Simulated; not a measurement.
# Pb2S2CoPt3, BLYP: a self-consistent calculation at fixed positions

Program: an electronic-structure code (development build), plane waves with its own PAW datasets. The cell is a stack of two films. It was generated, and needn't be a real material.

## Input

Lengths are in Å, energies in eV and positions fractional. Keys for the starting density, mixing and convergence are left out.

```yaml
crystal:
  lattice:
    - [4.112099, 0.020849, -0.001857]
    - [1.093266, 3.808747, 0.014286]
    - [-0.00532, 0.045502, 11.715179]
  atoms:
    - { symbol: Pb, position: [0.496987, 0.379926, 0.074883] }
    - { symbol: Pb, position: [0.802959, 0.658397, 0.368686] }
    - { symbol: S, position: [0.151768, 0.023258, 0.214952] }
    - { symbol: S, position: [0.464651, 0.329136, 0.521237] }
    - { symbol: Co, position: [0.377975, 0.367574, 0.890846] }
    - { symbol: Pt, position: [0.361584, 0.850821, 0.733572] }
    - { symbol: Pt, position: [0.850383, 0.83625, 0.887631] }
    - { symbol: Pt, position: [0.87185, 0.342879, 0.717551] }
kpoints:
  mp_grid: { grid: [5, 5, 2], shift: [0.5, 0.5, 0.0] }
magnetization:
  spin_polarized: false
scf:
  occupations: { method: fermi_dirac }
  lower_state_search: "off"
hamiltonian:
  pseudopotentials: { kind: paw }
  xc: blyp
basis:
  ecutwfc: 420
```

## Result

- Free energy: -68461.4419 eV per cell, -8557.6802 eV per atom (its zero depends on the PAW datasets)
- Energy extrapolated to zero smearing: -68461.2898 eV per cell
- Valence electrons: 111
- k-points at the start of the run: 26
- Spin: not polarised

Electrons near each atom are the smooth valence density's integral over a sphere (radii in Å: Pb 1.40, S 1.32, Co 1.39, Pt 1.40). The spheres may overlap, only waves up to 11 Å⁻¹ are summed, and the values aren't ionic charges.

| Atom | Electrons |
|---|---|
| Pb 1 | 12.11 |
| Pb 2 | 11.83 |
| S 3 | 5.21 |
| S 4 | 5.09 |
| Co 5 | 16.97 |
| Pt 6 | 17.08 |
| Pt 7 | 16.98 |
| Pt 8 | 17.00 |

Long-wave Fourier components of the smooth valence density, as its integral over the cell times exp(-iG·r), in electrons:

| h k l | d, Å | Re | Im |
|---|---|---|---|
| 0 0 1 | 11.715 | 19.2 | 35.5 |
| 0 0 2 | 5.857 | -17.8 | 20.1 |
| 1 0 0 | 3.947 | -9.50 | 5.08 |
| 0 0 3 | 3.905 | 1.11 | -10.1 |
| 0 1 0 | 3.803 | -11.9 | -1.87 |
| 1 0 -1 | 3.744 | -12.5 | -4.72 |
| 1 0 1 | 3.737 | -5.64 | -7.67 |
| 0 1 1 | 3.626 | 0.47 | -4.24 |
| 0 1 -1 | 3.609 | -3.90 | -7.91 |
| 1 0 -2 | 3.278 | -2.47 | -3.41 |
| 1 0 2 | 3.268 | -18.1 | 6.57 |
| 1 1 0 | 3.229 | 0.55 | 5.12 |
| 0 1 2 | 3.201 | -22.7 | -8.57 |
| 0 1 -2 | 3.179 | 5.26 | -4.24 |

This state isn't known to be the ground state.
